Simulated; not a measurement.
# F6ZnNb, PBE with spin-orbit coupling: a self-consistent calculation at fixed positions

Program: an electronic-structure code (development build), plane waves with its own PAW datasets. The cell is a known structure type with other elements put in, at an estimated volume. It was generated, and needn't be a real material.

## Input

Lengths are in Å, energies in eV and positions fractional. Keys for the starting density, mixing and convergence are left out.

```yaml
crystal:
  lattice:
    - [5.556259, 0.0, 0.0]
    - [-2.778129, 4.811867, 0.0]
    - [-2.778129, 1.603956, 4.808505]
  atoms:
    - { symbol: F, position: [0.3454, 0.2543, 0.2598] }
    - { symbol: F, position: [0.7457, 0.8313, 0.2598] }
    - { symbol: F, position: [0.1687, 0.6546, 0.2598] }
    - { symbol: F, position: [0.6546, 0.7457, 0.7402] }
    - { symbol: F, position: [0.2543, 0.1687, 0.7402] }
    - { symbol: F, position: [0.8313, 0.3454, 0.7402] }
    - { symbol: Zn, position: [0.0, 0.0, 0.0] }
    - { symbol: Nb, position: [0.5, 0.5, 0.5], spin: 1, spin_axis: [-0.48062, 0.27748, 0.83187] }
kpoints:
  mp_grid: { grid: [4, 4, 4], shift: [0.0, 0.0, 0.0] }
magnetization:
  noncollinear: true
  spin_orbit: true
scf:
  occupations: { method: gaussian, width: 0.0111 }
hamiltonian:
  pseudopotentials: { kind: paw_fr }
  xc: pbe
basis:
  ecutwfc: 420
```

## Result

- Free energy: -12727.5672 eV per cell, -1590.9459 eV per atom (its zero depends on the PAW datasets)
- Energy extrapolated to zero smearing: -12727.5672 eV per cell
- Valence electrons: 67
- k-points at the start of the run: 36
- Spin: spinor wavefunctions
- Total spin moment of the cell: about (0.0, 0.0, 0.0) μB

Electrons near each atom are the smooth valence density's integral over a sphere (radii in Å: F 0.96, Zn 1.40, Nb 1.40). The spheres may overlap, only waves up to 11 Å⁻¹ are summed, and the values aren't ionic charges. The spin moments are the program's own, under a smooth weight round each atom that overlaps its neighbours', so an atom can show some of a neighbour's spin and they needn't add up to the total.

| Atom | Electrons | Spin moment (x, y, z), μB |
|---|---|---|
| F 1 | 6.72 | -0.02, -0.01, 0.00 |
| F 2 | 6.72 | 0.02, -0.02, 0.00 |
| F 3 | 6.72 | 0.01, 0.02, 0.00 |
| F 4 | 6.72 | -0.02, -0.01, 0.00 |
| F 5 | 6.72 | 0.02, -0.02, 0.00 |
| F 6 | 6.72 | 0.01, 0.02, 0.00 |
| Zn 7 | 11.04 | 0.00, 0.00, 0.00 |
| Nb 8 | 11.60 | 0.00, 0.00, 0.01 |

Long-wave Fourier components of the smooth valence density, as the integral over the cell of the density times exp(-iG·r), in electrons:

| h k l | d, Å | Re | Im |
|---|---|---|---|
| 0 0 1 | 4.809 | -1.86 | 0.00 |
| 0 1 0 | 4.565 | -0.63 | 0.00 |
| 1 0 0 | 4.565 | -0.63 | 0.00 |
| 1 -1 -1 | 4.565 | -0.63 | 0.00 |
| 0 1 1 | 4.003 | 26.4 | 0.00 |
| 1 0 -1 | 4.003 | 26.4 | 0.00 |
| 1 -1 0 | 4.003 | 26.4 | 0.00 |
| 0 1 -1 | 2.886 | 7.15 | 0.00 |
| 1 0 1 | 2.886 | 7.15 | 0.00 |
| 1 -1 -2 | 2.886 | 7.15 | 0.00 |
| 1 1 0 | 2.778 | 0.98 | 0.00 |
| 1 -2 -1 | 2.778 | 0.98 | 0.00 |
| 2 -1 -1 | 2.778 | 0.98 | 0.00 |
| 0 1 2 | 2.474 | 2.33 | 0.00 |

This state isn't known to be the ground state.
